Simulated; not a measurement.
# LaH, Hartree-Fock: a self-consistent calculation at fixed positions

Program: an electronic-structure code (development build), plane waves with its own PAW datasets. The cell is a known structure type with other elements put in, at an estimated volume. It was generated, and needn't be a real material.

## Input

Lengths are in Å, energies in eV and positions fractional. Keys for the starting density, mixing and convergence are left out.

```yaml
crystal:
  lattice:
    - [0.0, 2.609267, 2.609267]
    - [2.609267, 0.0, 2.609267]
    - [2.609267, 2.609267, 0.0]
  atoms:
    - { symbol: La, position: [0.0, 0.0, 0.0] }
    - { symbol: H, position: [0.5, 0.5, 0.5] }
kpoints:
  mp_grid: { grid: [4, 4, 4], shift: [0, 0, 0] }
magnetization:
  spin_polarized: false
scf:
  occupations: { method: fermi_dirac, width: 0.1436 }
hamiltonian:
  pseudopotentials: { kind: paw }
  xc: hf
basis:
  ecutwfc: 420
```

## Result

The hybrid ran on the mesh above. Its free energy and density were then corrected to a 6×6×6 mesh, by adding the change that a PBE run showed between the two meshes.

- Free energy: -6194.3422 eV per cell, -3097.1711 eV per atom (its zero depends on the PAW datasets)
- Valence electrons: 12
- k-points at the start of the run: 8
- Spin: not polarised

Electrons near each atom are the smooth valence density's integral over a sphere (radii in Å: La 1.40, H 0.66). The spheres may overlap, only waves up to 11 Å⁻¹ are summed, and the values aren't ionic charges.

| Atom | Electrons |
|---|---|
| La 1 | 8.20 |
| H 2 | 0.68 |

Long-wave Fourier components of the smooth valence density, as its integral over the cell times exp(-iG·r), in electrons:

| h k l | d, Å | Re | Im |
|---|---|---|---|
| 0 0 1 | 3.013 | 3.18 | 0.00 |
| 0 1 0 | 3.013 | 3.18 | 0.00 |
| 1 0 0 | 3.013 | 3.18 | 0.00 |
| 1 1 1 | 3.013 | 3.18 | 0.00 |
| 0 1 1 | 2.609 | 3.58 | 0.00 |
| 1 0 1 | 2.609 | 3.58 | 0.00 |
| 1 1 0 | 2.609 | 3.58 | 0.00 |
| 0 1 -1 | 1.845 | 1.42 | 0.00 |
| 1 0 -1 | 1.845 | 1.42 | 0.00 |
| 1 1 2 | 1.845 | 1.42 | 0.00 |
| 1 2 1 | 1.845 | 1.42 | 0.00 |
| 1 -1 0 | 1.845 | 1.42 | 0.00 |
| 2 1 1 | 1.845 | 1.42 | 0.00 |
| 0 1 2 | 1.573 | -0.07 | 0.00 |

A later search on this cell and these settings reached a lower state, so the state above isn't the ground state.
